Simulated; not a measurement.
# Ga2H2Sr, r2SCAN: a self-consistent calculation at fixed positions

Program: an electronic-structure code (development build), plane waves with its own PAW datasets. The cell is disordered. It was generated, and needn't be a real material.

## Input

Lengths are in Å, energies in eV and positions fractional. Keys for the starting density, mixing and convergence are left out.

```yaml
crystal:
  lattice:
    - [4.656265, -0.17265, -0.007227]
    - [0.159358, 3.88299, -0.16989]
    - [0.36138, 0.424246, 4.53621]
  atoms:
    - { symbol: Ga, position: [0.222049, 0.277336, 0.286371] }
    - { symbol: Ga, position: [0.582766, 0.77929, 0.229608] }
    - { symbol: H, position: [0.826548, 0.109724, 0.429593] }
    - { symbol: H, position: [0.98684, 0.850664, 0.295711] }
    - { symbol: Sr, position: [0.116181, 0.766516, 0.788601] }
kpoints:
  mp_grid: { grid: [4, 5, 4], shift: [0.5, 0.5, 0.5] }
magnetization:
  spin_polarized: false
scf:
  occupations: { method: gaussian, width: 0.0355 }
  lower_state_search: "off"
hamiltonian:
  pseudopotentials: { kind: paw }
  xc: r2scan
basis:
  ecutwfc: 500
```

## Result

- Free energy: -11165.8718 eV per cell, -2233.1744 eV per atom (its zero depends on the PAW datasets)
- Energy extrapolated to zero smearing: -11165.8713 eV per cell
- Valence electrons: 38
- k-points at the start of the run: 40
- Spin: not polarised

Electrons near each atom are the smooth valence density's integral over a sphere (radii in Å: Ga 1.40, H 0.66, Sr 1.40). The spheres may overlap, only waves up to 11 Å⁻¹ are summed, and the values aren't ionic charges.

| Atom | Electrons |
|---|---|
| Ga 1 | 12.15 |
| Ga 2 | 12.02 |
| H 3 | 0.59 |
| H 4 | 0.64 |
| Sr 5 | 8.19 |

Long-wave Fourier components of the smooth valence density, as the integral over the cell of the density times exp(-iG·r), in electrons:

| h k l | d, Å | Re | Im |
|---|---|---|---|
| 1 0 0 | 4.647 | -1.28 | -9.16 |
| 0 0 1 | 4.551 | -0.44 | -16.0 |
| 0 1 0 | 3.885 | 1.80 | 6.02 |
| 1 0 1 | 3.379 | -1.89 | 10.9 |
| 1 0 -1 | 3.138 | -0.11 | -7.73 |
| 0 1 1 | 3.034 | -3.89 | 4.40 |
| 1 1 0 | 2.981 | -10.5 | -2.93 |
| 1 -1 0 | 2.980 | 9.03 | 7.96 |
| 0 1 -1 | 2.881 | 3.80 | 4.65 |
| 1 1 1 | 2.600 | -7.06 | 15.1 |
| 1 -1 1 | 2.502 | 11.1 | -13.2 |
| 1 -1 -1 | 2.485 | -14.6 | 11.6 |
| 1 1 -1 | 2.399 | 8.86 | -15.3 |
| 2 0 0 | 2.323 | -2.77 | -12.0 |

This state isn't known to be the ground state.
